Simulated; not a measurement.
# MnCo2S2Sn2, PBEsol: a self-consistent calculation at fixed positions

Program: an electronic-structure code (development build), plane waves with its own PAW datasets. The cell is a crystal's, with a point defect. It was generated, and needn't be a real material.

## Input

Lengths are in Å, energies in eV and positions fractional. Keys for the starting density, mixing and convergence are left out.

```yaml
crystal:
  lattice:
    - [2.785339, 4.570495, 0.080336]
    - [-2.609112, 4.468751, 0.050474]
    - [-0.034352, -2.951393, 4.312586]
  atoms:
    - { symbol: Mn, position: [0.002404, 0.982507, 0.52146] }
    - { symbol: Co, position: [0.509741, 0.962717, 0.474987] }
    - { symbol: Co, position: [0.038873, 0.53966, 0.558275] }
    - { symbol: S, position: [0.294589, 0.269595, 0.838945] }
    - { symbol: S, position: [0.714625, 0.714921, 0.154117] }
    - { symbol: Sn, position: [0.479265, 0.485134, 0.498056] }
    - { symbol: Sn, position: [0.977896, 0.982238, 0.981988] }
kpoints:
  mp_grid: { grid: [4, 4, 4], shift: [0.5, 0.0, 0.5] }
magnetization:
  spin_polarized: false
scf:
  occupations: { method: cold, width: 0.0103 }
  lower_state_search: "off"
hamiltonian:
  pseudopotentials: { kind: paw }
  xc: pbesol
basis:
  ecutwfc: 420
```

## Result

- Free energy: -27725.5259 eV per cell, -3960.7894 eV per atom (its zero depends on the PAW datasets)
- Energy extrapolated to zero smearing: -27725.5260 eV per cell
- Valence electrons: 89
- k-points at the start of the run: 32
- Spin: not polarised

Electrons near each atom are the smooth valence density's integral over a sphere (radii in Å: Mn 1.40, Co 1.39, S 1.32, Sn 1.40). The spheres may overlap, only waves up to 11 Å⁻¹ are summed, and the values aren't ionic charges.

| Atom | Electrons |
|---|---|
| Mn 1 | 15.29 |
| Co 2 | 17.43 |
| Co 3 | 17.57 |
| S 4 | 5.71 |
| S 5 | 5.75 |
| Sn 6 | 12.42 |
| Sn 7 | 12.44 |

Long-wave Fourier components of the smooth valence density, as its integral over the cell times exp(-iG·r), in electrons:

| h k l | d, Å | Re | Im |
|---|---|---|---|
| 1 0 0 | 4.464 | 10.1 | -2.72 |
| 0 0 1 | 4.355 | -36.1 | 5.81 |
| 0 1 0 | 4.307 | 11.0 | 8.49 |
| 1 1 -1 | 4.231 | 15.7 | -5.21 |
| 1 0 -1 | 3.777 | 0.64 | -4.49 |
| 1 1 0 | 3.765 | -1.89 | 9.75 |
| 0 1 -1 | 3.726 | 1.30 | -1.71 |
| 1 0 1 | 2.714 | 9.87 | 12.4 |
| 1 -1 0 | 2.696 | 5.16 | 2.37 |
| 2 1 -1 | 2.672 | 7.71 | -1.57 |
| 0 1 1 | 2.661 | 6.39 | -8.57 |
| 1 1 -2 | 2.611 | 2.91 | 3.79 |
| 1 2 -1 | 2.587 | 8.96 | 8.05 |
| 2 1 0 | 2.309 | 13.0 | 9.32 |

This state isn't known to be the ground state.
